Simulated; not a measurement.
# Cu2Yb2Ge2, r2SCAN0: a self-consistent calculation at fixed positions

Program: an electronic-structure code (development build), plane waves with its own PAW datasets. The cell matches entry 1535248 of the Crystallography Open Database, at 1.049 times its volume per atom.

## Input

Lengths are in Å, energies in eV and positions fractional. Keys for the starting density, mixing and convergence are left out.

```yaml
crystal:
  lattice:
    - [2.140966, 3.708257, 0.0]
    - [-2.140966, 3.708257, 0.0]
    - [0.0, 0.0, 7.153151]
  atoms:
    - { symbol: Cu, position: [0.3333, 0.3334, 0.7119] }
    - { symbol: Cu, position: [0.6666, 0.6667, 0.2119] }
    - { symbol: Yb, position: [0.0, 0.0, 0.0] }
    - { symbol: Yb, position: [0.0, 0.0, 0.5] }
    - { symbol: Ge, position: [0.3333, 0.3334, 0.2752] }
    - { symbol: Ge, position: [0.6666, 0.6667, 0.7752] }
kpoints:
  mp_grid: { grid: [3, 3, 2], shift: [0, 0, 0] }
magnetization:
  spin_polarized: false
scf:
  occupations: { method: fermi_dirac }
hamiltonian:
  pseudopotentials: { kind: paw }
  xc: r2scan0
basis:
  ecutwfc: 500
```

## Result

The hybrid ran on the mesh above. Its free energy and density were then corrected to a 5×5×3 mesh, by adding the change that an r2SCAN run showed between the two meshes.

- Free energy: -49465.3997 eV per cell, -8244.2333 eV per atom (its zero depends on the PAW datasets)
- Valence electrons: 114
- k-points at the start of the run: 8
- Spin: not polarised

Electrons near each atom are the smooth valence density's integral over a sphere (radii in Å: Cu 1.40, Yb 1.40, Ge 1.40). The spheres may overlap, only waves up to 11 Å⁻¹ are summed, and the values aren't ionic charges.

| Atom | Electrons |
|---|---|
| Cu 1 | 18.74 |
| Cu 2 | 18.74 |
| Yb 3 | 22.12 |
| Yb 4 | 22.12 |
| Ge 5 | 13.14 |
| Ge 6 | 13.14 |

Long-wave Fourier components of the smooth valence density, as its integral over the cell times exp(-iG·r), in electrons:

| h k l | d, Å | Re | Im |
|---|---|---|---|
| 0 1 0 | 3.708 | 10.1 | 0.01 |
| 1 0 0 | 3.708 | 10.1 | -0.01 |
| 1 1 0 | 3.708 | 10.1 | 0.00 |
| 0 0 2 | 3.577 | -12.0 | -7.82 |
| 0 1 1 | 3.292 | 8.15 | 9.06 |
| 0 1 -1 | 3.292 | -8.15 | 9.07 |
| 1 0 1 | 3.292 | 8.15 | 9.07 |
| 1 0 -1 | 3.292 | -8.15 | 9.06 |
| 1 1 1 | 3.292 | -8.15 | -9.06 |
| 1 1 -1 | 3.292 | 8.15 | -9.06 |
| 0 1 2 | 2.574 | 50.4 | 3.48 |
| 0 1 -2 | 2.574 | 50.4 | -3.49 |
| 1 0 2 | 2.574 | 50.4 | 3.49 |
| 1 0 -2 | 2.574 | 50.4 | -3.48 |

This state isn't known to be the ground state.
